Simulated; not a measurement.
# Sr2B2, a composed functional: a self-consistent calculation at fixed positions

Program: an electronic-structure code (development build), plane waves with its own PAW datasets. The cell is a known structure type with other elements put in, at an estimated volume. It was generated, and needn't be a real material.

## Input

Lengths are in Å, energies in eV and positions fractional. Keys for the starting density, mixing and convergence are left out.

```yaml
crystal:
  lattice:
    - [4.412734, 0.0, 0.0]
    - [2.206367, -5.213047, 0.0]
    - [0.0, 0.0, -3.826266]
  atoms:
    - { symbol: Sr, position: [0.138, 0.724, 0.75] }
    - { symbol: Sr, position: [0.862, 0.276, 0.25] }
    - { symbol: B, position: [0.43, 0.14, 0.75] }
    - { symbol: B, position: [0.57, 0.86, 0.25] }
kpoints:
  mp_grid: { grid: [3, 2, 3], shift: [0, 0, 0] }
magnetization:
  spin_polarized: false
scf:
  occupations: { method: fermi_dirac }
hamiltonian:
  pseudopotentials: { kind: paw }
  xc: { preset: r2scan0, exx: 0.174 }
basis:
  ecutwfc: 500
```

## Result

The hybrid ran on the mesh above. Its free energy and density were then corrected to a 5×4×5 mesh, by adding the change that an r2SCAN run showed between the two meshes.

- Free energy: -7419.8599 eV per cell, -1854.9650 eV per atom (its zero depends on the PAW datasets)
- Valence electrons: 26
- k-points at the start of the run: 8
- Spin: not polarised

Electrons near each atom are the smooth valence density's integral over a sphere (radii in Å: Sr 1.40, B 1.15). The spheres may overlap, only waves up to 11 Å⁻¹ are summed, and the values aren't ionic charges.

| Atom | Electrons |
|---|---|
| Sr 1 | 8.09 |
| Sr 2 | 8.09 |
| B 3 | 2.31 |
| B 4 | 2.31 |

Long-wave Fourier components of the smooth valence density, as its integral over the cell times exp(-iG·r), in electrons:

| h k l | d, Å | Re | Im |
|---|---|---|---|
| 0 1 0 | 5.213 | 0.72 | 0.00 |
| 1 0 0 | 4.064 | 4.31 | 0.00 |
| 1 1 0 | 4.064 | 4.30 | 0.00 |
| 0 1 1 | 3.085 | -7.19 | 0.00 |
| 0 1 -1 | 3.085 | 7.19 | 0.00 |
| 1 0 1 | 2.786 | 7.56 | 0.00 |
| 1 0 -1 | 2.786 | -7.56 | 0.00 |
| 1 1 1 | 2.786 | -7.56 | 0.00 |
| 1 1 -1 | 2.786 | 7.56 | 0.00 |
| 1 2 0 | 2.730 | -7.43 | 0.00 |
| 1 -1 0 | 2.730 | -7.43 | 0.00 |
| 0 2 0 | 2.607 | -7.93 | 0.00 |
| 1 2 1 | 2.223 | -4.05 | 0.00 |
| 1 2 -1 | 2.223 | 4.05 | 0.00 |

This state isn't known to be the ground state.
